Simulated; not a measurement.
# As4Pa2, LDA: a self-consistent calculation at fixed positions

Program: an electronic-structure code (development build), plane waves with its own PAW datasets. The cell is disordered. It was generated, and needn't be a real material.

## Input

Lengths are in Å, energies in eV and positions fractional. Keys for the starting density, mixing and convergence are left out.

```yaml
crystal:
  lattice:
    - [5.191003, 0.145408, 0.625187]
    - [0.475179, 4.908415, 1.473324]
    - [0.703187, -0.649444, 5.003255]
  atoms:
    - { symbol: As, position: [0.067112, 0.198252, 0.049919] }
    - { symbol: As, position: [0.69692, 0.542169, 0.373335] }
    - { symbol: As, position: [0.421243, 0.133808, 0.442077] }
    - { symbol: As, position: [0.419804, 0.494148, 0.906757] }
    - { symbol: Pa, position: [0.154938, 0.675565, 0.463219] }
    - { symbol: Pa, position: [0.658271, 0.957553, 0.913909] }
kpoints:
  mp_grid: { grid: [4, 4, 4], shift: [0.0, 0.0, 0.5] }
magnetization:
  spin_polarized: false
scf:
  occupations: { method: gaussian, width: 0.017 }
  lower_state_search: "off"
hamiltonian:
  pseudopotentials: { kind: paw }
  xc: lda
basis:
  ecutwfc: 420
```

## Result

- Free energy: -45653.2110 eV per cell, -7608.8685 eV per atom (its zero depends on the PAW datasets)
- Energy extrapolated to zero smearing: -45653.2109 eV per cell
- Valence electrons: 86
- k-points at the start of the run: 32
- Spin: not polarised

Electrons near each atom are the smooth valence density's integral over a sphere (radii in Å: As 1.40, Pa 1.40). The spheres may overlap, only waves up to 11 Å⁻¹ are summed, and the values aren't ionic charges.

| Atom | Electrons |
|---|---|
| As 1 | 14.08 |
| As 2 | 14.30 |
| As 3 | 14.27 |
| As 4 | 14.34 |
| Pa 5 | 9.84 |
| Pa 6 | 9.80 |

Long-wave Fourier components of the smooth valence density, as its integral over the cell times exp(-iG·r), in electrons:

| h k l | d, Å | Re | Im |
|---|---|---|---|
| 0 1 0 | 5.036 | -7.98 | -8.62 |
| 1 0 0 | 5.030 | -14.9 | -5.31 |
| 0 0 1 | 4.882 | 0.86 | -8.10 |
| 1 0 1 | 3.994 | 10.1 | -6.53 |
| 1 1 0 | 3.782 | -3.05 | -2.93 |
| 0 1 1 | 3.780 | -0.52 | -7.42 |
| 1 1 1 | 3.499 | -4.36 | 2.63 |
| 1 -1 0 | 3.371 | 13.2 | -1.97 |
| 0 1 -1 | 3.283 | 5.13 | -9.08 |
| 1 0 -1 | 3.158 | 3.55 | 1.73 |
| 1 -1 1 | 2.857 | 3.24 | 28.8 |
| 1 -1 -1 | 2.699 | 24.9 | 27.6 |
| 1 1 -1 | 2.653 | 20.9 | -7.81 |
| 0 2 0 | 2.518 | 9.31 | -19.1 |

This state isn't known to be the ground state.
